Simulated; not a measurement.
# Ge4W2Be4, r2SCAN: a self-consistent calculation at fixed positions

Program: an electronic-structure code (development build), plane waves with its own PAW datasets. The cell is a known structure type with other elements put in, at an estimated volume. It was generated, and needn't be a real material.

## Input

Lengths are in Å, energies in eV and positions fractional. Keys for the starting density, mixing and convergence are left out.

```yaml
crystal:
  lattice:
    - [3.86115085, 0.0, 0.0]
    - [0.0, 3.86115085, 0.0]
    - [0.0, 0.0, 9.52801339]
  atoms:
    - { symbol: Ge, position: [0.25, 0.25, 0.368] }
    - { symbol: Ge, position: [0.75, 0.75, 0.632] }
    - { symbol: W, position: [0.25, 0.25, 0.749] }
    - { symbol: W, position: [0.75, 0.75, 0.251] }
    - { symbol: Be, position: [0.25, 0.25, 0.108] }
    - { symbol: Be, position: [0.75, 0.75, 0.892] }
    - { symbol: Ge, position: [0.75, 0.25, 0.0] }
    - { symbol: Ge, position: [0.25, 0.75, 0.0] }
    - { symbol: Be, position: [0.75, 0.25, 0.5] }
    - { symbol: Be, position: [0.25, 0.75, 0.5] }
kpoints:
  mp_grid: { grid: [5, 5, 2], shift: [0.5, 0.5, 0.5] }
magnetization:
  spin_polarized: false
scf:
  occupations: { method: fermi_dirac }
  lower_state_search: "off"
hamiltonian:
  pseudopotentials: { kind: paw }
  xc: r2scan
basis:
  ecutwfc: 500
```

## Result

- Free energy: -38369.0247 eV per cell, -3836.9025 eV per atom (its zero depends on the PAW datasets)
- Energy extrapolated to zero smearing: -38368.8859 eV per cell
- Valence electrons: 92
- k-points at the start of the run: 6
- Spin: not polarised

Electrons near each atom are the smooth valence density's integral over a sphere (radii in Å: Ge 1.40, W 1.40, Be 1.31). The spheres may overlap, only waves up to 11 Å⁻¹ are summed, and the values aren't ionic charges.

| Atom | Electrons |
|---|---|
| Ge 1 | 13.24 |
| Ge 2 | 13.24 |
| W 3 | 12.00 |
| W 4 | 12.00 |
| Be 5 | 2.40 |
| Be 6 | 2.40 |
| Ge 7 | 13.38 |
| Ge 8 | 13.38 |
| Be 9 | 1.96 |
| Be 10 | 1.96 |

Long-wave Fourier components of the smooth valence density, as its integral over the cell times exp(-iG·r), in electrons:

| h k l | d, Å | Re | Im |
|---|---|---|---|
| 0 0 1 | 9.528 | 7.73 | 0.00 |
| 0 0 2 | 4.764 | 3.41 | 0.00 |
| 0 1 1 | 3.579 | 0.65 | 0.00 |
| 0 1 -1 | 3.579 | -0.65 | 0.00 |
| 1 0 1 | 3.579 | 0.65 | 0.00 |
| 1 0 -1 | 3.579 | -0.65 | 0.00 |
| 0 0 3 | 3.176 | 34.4 | 0.00 |
| 0 1 2 | 3.000 | 17.9 | 0.00 |
| 0 1 -2 | 3.000 | -17.9 | 0.00 |
| 1 0 2 | 3.000 | 17.9 | 0.00 |
| 1 0 -2 | 3.000 | -17.9 | 0.00 |
| 1 1 0 | 2.730 | -13.1 | 0.00 |
| 1 -1 0 | 2.730 | 13.1 | 0.00 |
| 1 1 1 | 2.625 | 28.7 | 0.00 |

This state isn't known to be the ground state.
